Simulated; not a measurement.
# Zn2Al4Se8, r2SCAN: a self-consistent calculation at fixed positions

Program: an electronic-structure code (development build), plane waves with its own PAW datasets. The cell is strained, with displaced atoms. It was generated, and needn't be a real material.

## Input

Lengths are in Å, energies in eV and positions fractional. Keys for the starting density, mixing and convergence are left out.

```yaml
crystal:
  lattice:
    - [-2.72018, 2.520106, 5.407862]
    - [5.516914, 0.017869, 0.029627]
    - [2.755918, 8.232309, -5.729083]
  atoms:
    - { symbol: Zn, position: [0.027596, 0.010299, 0.010761] }
    - { symbol: Zn, position: [0.518068, 0.992463, 0.50836] }
    - { symbol: Al, position: [0.128901, 0.199053, 0.631501] }
    - { symbol: Al, position: [0.624774, 0.236391, 0.122637] }
    - { symbol: Se, position: [0.353685, 0.468278, 0.036328] }
    - { symbol: Se, position: [0.803125, 0.394509, 0.552127] }
    - { symbol: Se, position: [0.179321, 0.144391, 0.460171] }
    - { symbol: Se, position: [0.677444, 0.105998, 0.931715] }
    - { symbol: Se, position: [0.079648, 0.927404, 0.802871] }
    - { symbol: Se, position: [0.558551, 0.867357, 0.289218] }
    - { symbol: Se, position: [0.497644, 0.639441, 0.714199] }
    - { symbol: Se, position: [0.90776, 0.620546, 0.192973] }
    - { symbol: Al, position: [0.240408, 0.507091, 0.246083] }
    - { symbol: Al, position: [0.719526, 0.488411, 0.775062] }
kpoints:
  mp_grid: { grid: [3, 4, 2], shift: [0.5, 0.5, 0.5] }
magnetization:
  spin_polarized: false
scf:
  occupations: { method: fermi_dirac }
  lower_state_search: "off"
hamiltonian:
  pseudopotentials: { kind: paw }
  xc: r2scan
basis:
  ecutwfc: 500
```

## Result

- Free energy: -52645.0617 eV per cell, -3760.3616 eV per atom (its zero depends on the PAW datasets)
- Energy extrapolated to zero smearing: -52645.0617 eV per cell
- Valence electrons: 164
- k-points at the start of the run: 12
- Spin: not polarised

Electrons near each atom are the smooth valence density's integral over a sphere (radii in Å: Zn 1.40, Al 1.40, Se 1.40). The spheres may overlap, only waves up to 11 Å⁻¹ are summed, and the values aren't ionic charges.

| Atom | Electrons |
|---|---|
| Zn 1 | 11.27 |
| Zn 2 | 11.26 |
| Al 3 | 3.02 |
| Al 4 | 2.36 |
| Se 5 | 15.08 |
| Se 6 | 15.12 |
| Se 7 | 15.37 |
| Se 8 | 15.26 |
| Se 9 | 15.41 |
| Se 10 | 15.30 |
| Se 11 | 15.47 |
| Se 12 | 15.22 |
| Al 13 | 2.17 |
| Al 14 | 3.07 |

Long-wave Fourier components of the smooth valence density, as the integral over the cell of the density times exp(-iG·r), in electrons:

| h k l | d, Å | Re | Im |
|---|---|---|---|
| 0 0 1 | 9.880 | 3.20 | 4.26 |
| 1 0 0 | 5.893 | -7.61 | 7.36 |
| 1 0 -1 | 5.495 | 7.55 | -0.62 |
| 0 1 0 | 4.952 | 15.7 | 2.54 |
| 0 0 2 | 4.940 | 15.9 | -2.55 |
| 1 -1 -1 | 4.909 | 13.0 | -3.80 |
| 0 1 1 | 4.785 | 4.28 | 12.7 |
| 1 -1 0 | 4.739 | 8.42 | 3.57 |
| 1 0 1 | 4.716 | 11.0 | -2.88 |
| 1 0 -2 | 4.155 | -2.71 | -5.73 |
| 0 1 -1 | 4.140 | -6.78 | 1.67 |
| 1 -1 -2 | 4.118 | 2.93 | 1.81 |
| 0 1 2 | 3.861 | 17.5 | -9.89 |
| 1 -1 1 | 3.834 | 17.2 | 14.8 |

This state isn't known to be the ground state.
